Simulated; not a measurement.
# YbS2C, PBE: a self-consistent calculation at fixed positions

Program: an electronic-structure code (development build), plane waves with its own PAW datasets. The cell is a known structure type with other elements put in, at an estimated volume. It was generated, and needn't be a real material.

## Input

Lengths are in Å, energies in eV and positions fractional. Keys for the starting density, mixing and convergence are left out.

```yaml
crystal:
  lattice:
    - [3.65595259, 0.0, 0.0]
    - [-1.8279763, 3.16615005, 0.0]
    - [-1.8279763, 1.05538335, 6.1651048]
  atoms:
    - { symbol: Yb, position: [0.0, 0.0, 0.0], spin: 1, spin_axis: [1.0, 0.0, 0.0] }
    - { symbol: S, position: [0.25723, 0.74277, 0.77169] }
    - { symbol: S, position: [0.74277, 0.25723, 0.22831] }
    - { symbol: C, position: [0.5, 0.5, 0.5] }
kpoints:
  mp_grid: { grid: [6, 6, 3], shift: [0.5, 0.5, 0.0] }
magnetization:
  noncollinear: true
  spin_orbit: false
  spin_spiral: { q: [0.25, 0.0, 0.0] }
scf:
  occupations: { method: gaussian, width: 0.0394 }
hamiltonian:
  pseudopotentials: { kind: paw }
  xc: pbe
basis:
  ecutwfc: 420
```

## Result

- Free energy: -15847.5096 eV per cell, -3961.8774 eV per atom (its zero depends on the PAW datasets)
- Energy extrapolated to zero smearing: -15847.5095 eV per cell
- Valence electrons: 40
- k-points at the start of the run: 54
- Spin: spinor wavefunctions, with every site's spin moment under 0.01 μB

Electrons near each atom are the smooth valence density's integral over a sphere (radii in Å: Yb 1.40, S 1.32, C 1.06). The spheres may overlap, only waves up to 11 Å⁻¹ are summed, and the values aren't ionic charges.

| Atom | Electrons |
|---|---|
| Yb 1 | 22.43 |
| S 2 | 5.38 |
| S 3 | 5.38 |
| C 4 | 2.88 |

Long-wave Fourier components of the smooth valence density, as its integral over the cell times exp(-iG·r), in electrons:

| h k l | d, Å | Re | Im |
|---|---|---|---|
| 0 0 1 | 6.165 | 19.4 | 0.00 |
| 0 1 0 | 3.121 | 14.4 | 0.00 |
| 1 0 0 | 3.121 | 14.3 | 0.00 |
| 1 -1 -1 | 3.121 | 14.3 | 0.00 |
| 0 0 2 | 3.083 | 13.6 | 0.00 |
| 0 1 1 | 2.995 | 13.3 | 0.00 |
| 1 0 -1 | 2.995 | 13.3 | 0.00 |
| 1 -1 0 | 2.995 | 13.3 | 0.00 |
| 0 1 -1 | 2.612 | 20.6 | 0.00 |
| 1 0 1 | 2.612 | 20.6 | 0.00 |
| 1 -1 -2 | 2.612 | 20.6 | 0.00 |
| 0 1 2 | 2.405 | 11.8 | 0.00 |
| 1 0 -2 | 2.405 | 11.8 | 0.00 |
| 1 -1 1 | 2.405 | 11.8 | 0.00 |

This state isn't known to be the ground state.
